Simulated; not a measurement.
# MnCa7F16, PBE: a self-consistent calculation at fixed positions

Program: an electronic-structure code (development build), plane waves with its own PAW datasets. The cell is a crystal's, with a point defect. It was generated, and needn't be a real material.

## Input

Lengths are in Å, energies in eV and positions fractional. Keys for the starting density, mixing and convergence are left out.

```yaml
crystal:
  lattice:
    - [0.0, 5.43497049, 5.43497049]
    - [5.43497049, 0.0, 5.43497049]
    - [5.43497049, 5.43497049, 0.0]
  atoms:
    - { symbol: Mn, position: [0.0, 0.0, 0.0], spin: 5.0 }
    - { symbol: Ca, position: [0.0, 0.0, 0.5] }
    - { symbol: Ca, position: [0.0, 0.5, 0.0] }
    - { symbol: Ca, position: [0.0, 0.5, 0.5] }
    - { symbol: Ca, position: [0.5, 0.0, 0.0] }
    - { symbol: Ca, position: [0.5, 0.0, 0.5] }
    - { symbol: Ca, position: [0.5, 0.5, 0.0] }
    - { symbol: Ca, position: [0.5, 0.5, 0.5] }
    - { symbol: F, position: [0.127086967, 0.127086967, 0.127086967] }
    - { symbol: F, position: [0.127086967, 0.127086967, 0.618739098] }
    - { symbol: F, position: [0.127086967, 0.618739098, 0.127086967] }
    - { symbol: F, position: [0.125, 0.625, 0.625] }
    - { symbol: F, position: [0.618739098, 0.127086967, 0.127086967] }
    - { symbol: F, position: [0.625, 0.125, 0.625] }
    - { symbol: F, position: [0.625, 0.625, 0.125] }
    - { symbol: F, position: [0.625, 0.625, 0.625] }
    - { symbol: F, position: [0.375, 0.375, 0.375] }
    - { symbol: F, position: [0.375, 0.375, 0.875] }
    - { symbol: F, position: [0.375, 0.875, 0.375] }
    - { symbol: F, position: [0.381260902, 0.872913033, 0.872913033] }
    - { symbol: F, position: [0.875, 0.375, 0.375] }
    - { symbol: F, position: [0.872913033, 0.381260902, 0.872913033] }
    - { symbol: F, position: [0.872913033, 0.872913033, 0.381260902] }
    - { symbol: F, position: [0.872913033, 0.872913033, 0.872913033] }
kpoints:
  mp_grid: { grid: [3, 3, 3], shift: [0.0, 0.0, 0.0] }
magnetization:
  spin_polarized: true
scf:
  occupations: { method: gaussian, width: 0.0451 }
hamiltonian:
  pseudopotentials: { kind: paw }
  xc: pbe
basis:
  ecutwfc: 420
```

## Result

- Free energy: -29595.0655 eV per cell, -1233.1277 eV per atom (its zero depends on the PAW datasets)
- Energy extrapolated to zero smearing: -29595.0655 eV per cell
- Valence electrons: 197
- k-points at the start of the run: 4
- Spin: collinear
- Total spin moment of the cell: about 5.0 μB

Electrons near each atom are the smooth valence density's integral over a sphere (radii in Å: Mn 1.40, Ca 1.40, F 0.96). The spheres may overlap, only waves up to 11 Å⁻¹ are summed, and the values aren't ionic charges. The spin moments are the program's own, from other spheres that don't overlap.

| Atom | Electrons | Spin moment, μB |
|---|---|---|
| Mn 1 | 13.53 | 4.45 |
| Ca 2 | 8.55 | 0.00 |
| Ca 3 | 8.55 | 0.00 |
| Ca 4 | 8.55 | 0.00 |
| Ca 5 | 8.55 | 0.00 |
| Ca 6 | 8.55 | 0.00 |
| Ca 7 | 8.55 | 0.00 |
| Ca 8 | 8.55 | 0.00 |
| F 9 | 6.73 | 0.02 |
| F 10 | 6.73 | 0.02 |
| F 11 | 6.73 | 0.02 |
| F 12 | 6.75 | 0.00 |
| F 13 | 6.73 | 0.02 |
| F 14 | 6.75 | 0.00 |
| F 15 | 6.75 | 0.00 |
| F 16 | 6.75 | 0.00 |
| F 17 | 6.75 | 0.00 |
| F 18 | 6.75 | 0.00 |
| F 19 | 6.75 | 0.00 |
| F 20 | 6.73 | 0.02 |
| F 21 | 6.75 | 0.00 |
| F 22 | 6.73 | 0.02 |
| F 23 | 6.73 | 0.02 |
| F 24 | 6.73 | 0.02 |

Long-wave Fourier components of the smooth valence density, as its integral over the cell times exp(-iG·r), in electrons:

| h k l | d, Å | Re | Im |
|---|---|---|---|
| 0 0 1 | 6.276 | 4.21 | 0.00 |
| 0 1 0 | 6.276 | 4.21 | 0.00 |
| 1 0 0 | 6.276 | 4.21 | 0.00 |
| 1 1 1 | 6.276 | 4.21 | 0.00 |
| 0 1 1 | 5.435 | 3.57 | 0.00 |
| 1 0 1 | 5.435 | 3.57 | 0.00 |
| 1 1 0 | 5.435 | 3.57 | 0.00 |
| 1 2 1 | 3.843 | 4.85 | 0.00 |
| 2 1 1 | 3.843 | 4.85 | 0.00 |
| 0 1 -1 | 3.843 | 4.85 | 0.00 |
| 1 0 -1 | 3.843 | 4.85 | 0.00 |
| 1 1 2 | 3.843 | 4.85 | 0.00 |
| 1 -1 0 | 3.843 | 4.85 | 0.00 |
| 0 1 2 | 3.277 | 4.55 | 0.00 |

This state isn't known to be the ground state.
